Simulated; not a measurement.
# Sn2Cd2P4, a composed functional: a self-consistent calculation at fixed positions

Program: an electronic-structure code (development build), plane waves with its own PAW datasets. The cell is a known structure type with other elements put in, then strained and with its atoms displaced. It was generated, and needn't be a real material.

## Input

Lengths are in Å, energies in eV and positions fractional. Keys for the starting density, mixing and convergence are left out.

```yaml
crystal:
  lattice:
    - [0.000562, 5.923753, 0.002112]
    - [5.924156, 0.000562, 0.000654]
    - [2.961746, 2.960177, -5.555603]
  atoms:
    - { symbol: Sn, position: [0.483712, 0.466902, 0.020163] }
    - { symbol: Sn, position: [0.281037, 0.778032, 0.483278] }
    - { symbol: Cd, position: [0.010521, 0.982931, 0.002621] }
    - { symbol: Cd, position: [0.756468, 0.274697, 0.486731] }
    - { symbol: P, position: [0.360927, 0.399899, 0.765545] }
    - { symbol: P, position: [0.570982, 0.13625, 0.268815] }
    - { symbol: P, position: [0.877005, 0.836938, 0.740523] }
    - { symbol: P, position: [0.148505, 0.636738, 0.252999] }
kpoints:
  mp_grid: { grid: [4, 4, 3], shift: [0.0, 0.0, 0.5] }
magnetization:
  spin_polarized: false
scf:
  occupations: { method: fermi_dirac }
  lower_state_search: "off"
hamiltonian:
  pseudopotentials: { kind: paw }
  xc:
    exchange: { pbe: { weight: 1.0, kappa: 0.958, mu: 0.1188 } }
    correlation: pbe
basis:
  ecutwfc: 420
```

## Result

- Free energy: -31164.1021 eV per cell, -3895.5128 eV per atom (its zero depends on the PAW datasets)
- Energy extrapolated to zero smearing: -31164.1020 eV per cell
- Valence electrons: 88
- k-points at the start of the run: 26
- Spin: not polarised

Electrons near each atom are the smooth valence density's integral over a sphere (radii in Å: Sn 1.40, Cd 1.40, P 1.39). The spheres may overlap, only waves up to 11 Å⁻¹ are summed, and the values aren't ionic charges.

| Atom | Electrons |
|---|---|
| Sn 1 | 12.62 |
| Sn 2 | 12.64 |
| Cd 3 | 18.76 |
| Cd 4 | 18.76 |
| P 5 | 4.63 |
| P 6 | 4.97 |
| P 7 | 4.49 |
| P 8 | 4.63 |

Long-wave Fourier components of the smooth valence density, as the integral over the cell of the density times exp(-iG·r), in electrons:

| h k l | d, Å | Re | Im |
|---|---|---|---|
| 0 0 1 | 5.557 | -0.34 | -4.33 |
| 1 0 0 | 5.229 | 3.68 | 2.29 |
| 0 1 0 | 5.228 | 4.39 | -5.44 |
| 0 1 1 | 5.227 | 4.77 | 5.45 |
| 1 0 1 | 5.226 | 6.47 | -6.30 |
| 1 1 1 | 4.189 | 0.35 | 6.11 |
| 1 -1 0 | 4.189 | -0.13 | -6.47 |
| 1 1 0 | 3.346 | 44.6 | 6.06 |
| 1 -1 -1 | 3.345 | 47.2 | -11.1 |
| 1 -1 1 | 3.344 | 45.2 | 7.63 |
| 1 1 2 | 3.344 | 45.9 | -9.88 |
| 1 0 -1 | 3.142 | 7.02 | -9.41 |
| 0 1 -1 | 3.141 | 6.94 | 4.91 |
| 0 1 2 | 3.141 | 6.58 | -4.76 |

This state isn't known to be the ground state.
